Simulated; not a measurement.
# Bi4Th2, r2SCAN: a self-consistent calculation at fixed positions

Program: an electronic-structure code (development build), plane waves with its own PAW datasets. The cell is a known structure type with other elements put in, then strained and with its atoms displaced. It was generated, and needn't be a real material.

## Input

Lengths are in Å, energies in eV and positions fractional. Keys for the starting density, mixing and convergence are left out.

```yaml
crystal:
  lattice:
    - [4.47269, 0.012868, 0.114177]
    - [0.012868, 4.338743, -0.036979]
    - [0.240576, -0.077917, 9.254725]
  atoms:
    - { symbol: Bi, position: [0.007897, 0.99538, 0.961674] }
    - { symbol: Bi, position: [0.503785, 0.471955, 0.002897] }
    - { symbol: Th, position: [0.987801, 0.486023, 0.274134] }
    - { symbol: Th, position: [0.497078, 0.061507, 0.754508] }
    - { symbol: Bi, position: [0.960849, 0.46999, 0.611324] }
    - { symbol: Bi, position: [0.46153, 0.056351, 0.347471] }
kpoints:
  mp_grid: { grid: [4, 4, 2], shift: [0.5, 0.0, 0.0] }
magnetization:
  spin_polarized: false
scf:
  occupations: { method: methfessel_paxton, width: 0.1122 }
  lower_state_search: "off"
hamiltonian:
  pseudopotentials: { kind: paw }
  xc: r2scan
basis:
  ecutwfc: 500
```

## Result

- Free energy: -76134.5324 eV per cell, -12689.0887 eV per atom (its zero depends on the PAW datasets)
- Energy extrapolated to zero smearing: -76134.5311 eV per cell
- Valence electrons: 84
- k-points at the start of the run: 16
- Spin: not polarised

Electrons near each atom are the smooth valence density's integral over a sphere (radii in Å: Bi 1.40, Th 1.40). The spheres may overlap, only waves up to 11 Å⁻¹ are summed, and the values aren't ionic charges.

| Atom | Electrons |
|---|---|
| Bi 1 | 13.12 |
| Bi 2 | 13.10 |
| Th 3 | 8.56 |
| Th 4 | 8.67 |
| Bi 5 | 13.06 |
| Bi 6 | 13.11 |

Long-wave Fourier components of the smooth valence density, as the integral over the cell of the density times exp(-iG·r), in electrons:

| h k l | d, Å | Re | Im |
|---|---|---|---|
| 0 0 1 | 9.245 | 7.39 | 0.76 |
| 0 0 2 | 4.622 | 5.24 | 6.85 |
| 1 0 0 | 4.468 | -0.08 | 0.16 |
| 0 1 0 | 4.338 | -0.74 | -10.5 |
| 1 0 1 | 4.107 | -6.41 | 4.31 |
| 0 1 -1 | 3.954 | 3.17 | 2.35 |
| 1 0 -1 | 3.944 | -0.36 | -6.11 |
| 0 1 1 | 3.902 | 3.08 | 1.54 |
| 1 0 2 | 3.299 | 7.78 | -10.4 |
| 0 1 -2 | 3.191 | -6.14 | -17.4 |
| 0 1 2 | 3.136 | -3.45 | 20.1 |
| 1 0 -2 | 3.133 | -0.67 | 11.2 |
| 1 1 0 | 3.123 | -6.99 | -0.65 |
| 1 -1 0 | 3.102 | -6.38 | -8.90 |

This state isn't known to be the ground state.
